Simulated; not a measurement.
# Y8, PBE: a self-consistent calculation at fixed positions

Program: an electronic-structure code (development build), plane waves with its own PAW datasets. The cell is strained, with displaced atoms. It was generated, and needn't be a real material.

## Input

Lengths are in Å, energies in eV and positions fractional. Keys for the starting density, mixing and convergence are left out.

```yaml
crystal:
  lattice:
    - [5.612654, 3.362505, 0.024906]
    - [-3.644692, 6.556868, -0.108443]
    - [1.957427, 3.257876, 5.639623]
  atoms:
    - { symbol: "Y", position: [0.036965, 0.168868, 0.24429] }
    - { symbol: "Y", position: [0.036744, 0.688369, 0.254271] }
    - { symbol: "Y", position: [0.504479, 0.956556, 0.261465] }
    - { symbol: "Y", position: [0.548323, 0.427404, 0.231948] }
    - { symbol: "Y", position: [0.375611, 0.547424, 0.795699] }
    - { symbol: "Y", position: [0.466358, 0.080207, 0.743662] }
    - { symbol: "Y", position: [0.959622, 0.337041, 0.716217] }
    - { symbol: "Y", position: [0.963246, 0.792766, 0.766338] }
kpoints:
  mp_grid: { grid: [3, 3, 3], shift: [0.5, 0.0, 0.0] }
magnetization:
  spin_polarized: false
scf:
  occupations: { method: fermi_dirac }
  lower_state_search: "off"
hamiltonian:
  pseudopotentials: { kind: paw }
  xc: pbe
basis:
  ecutwfc: 420
```

## Result

- Free energy: -30788.7172 eV per cell, -3848.5896 eV per atom (its zero depends on the PAW datasets)
- Energy extrapolated to zero smearing: -30788.4905 eV per cell
- Valence electrons: 88
- k-points at the start of the run: 14
- Spin: not polarised

Electrons near each atom are the smooth valence density's integral over a sphere (radii in Å: Y 1.40). The spheres may overlap, only waves up to 11 Å⁻¹ are summed, and the values aren't ionic charges.

| Atom | Electrons |
|---|---|
| Y 1 | 8.85 |
| Y 2 | 8.83 |
| Y 3 | 8.81 |
| Y 4 | 8.81 |
| Y 5 | 8.85 |
| Y 6 | 8.81 |
| Y 7 | 8.82 |
| Y 8 | 8.84 |

Long-wave Fourier components of the smooth valence density, as its integral over the cell times exp(-iG·r), in electrons:

| h k l | d, Å | Re | Im |
|---|---|---|---|
| 0 1 0 | 7.179 | -1.52 | -1.88 |
| 1 0 1 | 5.681 | -0.13 | 0.56 |
| 0 0 1 | 5.652 | 1.62 | -0.50 |
| 1 0 0 | 5.640 | 2.15 | -4.96 |
| 0 1 1 | 5.237 | -2.95 | -1.74 |
| 1 1 1 | 4.877 | -2.45 | -0.71 |
| 1 -1 0 | 4.717 | -5.12 | -3.33 |
| 1 1 0 | 4.198 | -1.34 | 5.25 |
| 1 -1 1 | 4.127 | 0.66 | -2.84 |
| 0 1 -1 | 3.924 | -1.82 | 4.89 |
| 0 2 0 | 3.589 | 1.67 | -1.54 |
| 0 2 1 | 3.526 | -0.06 | -2.59 |
| 1 1 2 | 3.334 | -3.27 | -2.39 |
| 1 2 1 | 3.298 | -23.4 | -1.43 |

This state isn't known to be the ground state.
